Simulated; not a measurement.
# CoV2O6, PBE: a self-consistent calculation at fixed positions

Program: an electronic-structure code (development build), plane waves with its own PAW datasets. The cell is disordered. It was generated, and needn't be a real material.

## Input

Lengths are in Å, energies in eV and positions fractional. Keys for the starting density, mixing and convergence are left out.

```yaml
crystal:
  lattice:
    - [4.534542, 0.570928, 0.040606]
    - [-0.778474, 4.908844, -0.430093]
    - [0.01067, 0.365128, 4.783772]
  atoms:
    - { symbol: Co, position: [0.542655, 0.33317, 0.435182] }
    - { symbol: V, position: [0.331195, 0.553694, 0.938517] }
    - { symbol: V, position: [0.855707, 0.862587, 0.688043] }
    - { symbol: O, position: [0.688972, 0.211378, 0.002069] }
    - { symbol: O, position: [0.845888, 0.636196, 0.141701] }
    - { symbol: O, position: [0.546756, 0.830787, 0.294302] }
    - { symbol: O, position: [0.986847, 0.30886, 0.236993] }
    - { symbol: O, position: [0.993785, 0.332362, 0.618396] }
    - { symbol: O, position: [0.229844, 0.029561, 0.239029] }
kpoints:
  mp_grid: { grid: [4, 4, 4], shift: [0.5, 0.5, 0.0] }
magnetization:
  spin_polarized: false
scf:
  occupations: { method: fermi_dirac }
  lower_state_search: "off"
hamiltonian:
  pseudopotentials: { kind: paw }
  xc: pbe
basis:
  ecutwfc: 420
```

## Result

- Free energy: -14334.1164 eV per cell, -1592.6796 eV per atom (its zero depends on the PAW datasets)
- Energy extrapolated to zero smearing: -14333.8893 eV per cell
- Valence electrons: 79
- k-points at the start of the run: 32
- Spin: not polarised

Electrons near each atom are the smooth valence density's integral over a sphere (radii in Å: Co 1.39, V 1.40, O 0.95). The spheres may overlap, only waves up to 11 Å⁻¹ are summed, and the values aren't ionic charges.

| Atom | Electrons |
|---|---|
| Co 1 | 16.11 |
| V 2 | 11.55 |
| V 3 | 11.46 |
| O 4 | 5.38 |
| O 5 | 5.39 |
| O 6 | 5.37 |
| O 7 | 5.35 |
| O 8 | 5.40 |
| O 9 | 5.36 |

Long-wave Fourier components of the smooth valence density, as its integral over the cell times exp(-iG·r), in electrons:

| h k l | d, Å | Re | Im |
|---|---|---|---|
| 0 1 0 | 4.986 | -9.50 | -8.41 |
| 0 0 1 | 4.796 | -3.74 | -8.29 |
| 1 0 0 | 4.567 | -5.84 | 9.09 |
| 0 1 -1 | 3.475 | 4.30 | 9.46 |
| 0 1 1 | 3.438 | -11.1 | 10.3 |
| 1 -1 0 | 3.424 | 6.27 | -0.64 |
| 1 0 1 | 3.341 | 1.55 | 1.69 |
| 1 1 0 | 3.315 | 6.39 | 9.62 |
| 1 0 -1 | 3.275 | 5.93 | -15.4 |
| 1 -1 1 | 2.817 | -16.1 | 16.4 |
| 1 -1 -1 | 2.757 | 3.61 | 5.24 |
| 1 1 1 | 2.736 | -12.9 | 2.53 |
| 1 1 -1 | 2.717 | 14.6 | -4.15 |
| 0 2 0 | 2.493 | -8.11 | 14.4 |

This state isn't known to be the ground state.
